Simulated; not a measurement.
# KZrO3, BLYP: a self-consistent calculation at fixed positions

Program: an electronic-structure code (development build), plane waves with its own PAW datasets. The cell is a known structure type with other elements put in, at an estimated volume. It was generated, and needn't be a real material.

## Input

Lengths are in Å, energies in eV and positions fractional. Keys for the starting density, mixing and convergence are left out.

```yaml
crystal:
  lattice:
    - [4.228259, 0.0, 0.0]
    - [0.0, 4.228259, 0.0]
    - [0.0, 0.0, 4.228259]
  atoms:
    - { symbol: K, position: [0.0, 0.0, 0.0] }
    - { symbol: Zr, position: [0.5, 0.5, 0.5] }
    - { symbol: O, position: [0.5, 0.5, 0.0] }
    - { symbol: O, position: [0.0, 0.5, 0.5] }
    - { symbol: O, position: [0.5, 0.0, 0.5] }
kpoints:
  mp_grid: { grid: [4, 4, 4], shift: [0.5, 0.5, 0.5] }
magnetization:
  spin_polarized: false
scf:
  occupations: { method: gaussian, width: 0.1389 }
  lower_state_search: "off"
hamiltonian:
  pseudopotentials: { kind: paw }
  xc: blyp
basis:
  ecutwfc: 420
```

## Result

- Free energy: -7453.5446 eV per cell, -1490.7089 eV per atom (its zero depends on the PAW datasets)
- Energy extrapolated to zero smearing: -7453.5190 eV per cell
- Valence electrons: 39
- k-points at the start of the run: 4
- Spin: not polarised

Electrons near each atom are the smooth valence density's integral over a sphere (radii in Å: K 1.40, Zr 1.40, O 0.95). The spheres may overlap, only waves up to 11 Å⁻¹ are summed, and the values aren't ionic charges.

| Atom | Electrons |
|---|---|
| K 1 | 7.86 |
| Zr 2 | 10.29 |
| O 3 | 5.63 |
| O 4 | 5.63 |
| O 5 | 5.63 |

Long-wave Fourier components of the smooth valence density, as its integral over the cell times exp(-iG·r), in electrons:

| h k l | d, Å | Re | Im |
|---|---|---|---|
| 0 0 1 | 4.228 | -6.73 | 0.00 |
| 0 1 0 | 4.228 | -6.73 | 0.00 |
| 1 0 0 | 4.228 | -6.73 | 0.00 |
| 0 1 1 | 2.990 | 6.35 | 0.00 |
| 0 1 -1 | 2.990 | 6.35 | 0.00 |
| 1 0 1 | 2.990 | 6.35 | 0.00 |
| 1 0 -1 | 2.990 | 6.35 | 0.00 |
| 1 1 0 | 2.990 | 6.35 | 0.00 |
| 1 -1 0 | 2.990 | 6.35 | 0.00 |
| 1 1 1 | 2.441 | 11.0 | 0.00 |
| 1 1 -1 | 2.441 | 11.0 | 0.00 |
| 1 -1 1 | 2.441 | 11.0 | 0.00 |
| 1 -1 -1 | 2.441 | 11.0 | 0.00 |
| 0 0 2 | 2.114 | 16.6 | 0.00 |

This state isn't known to be the ground state.
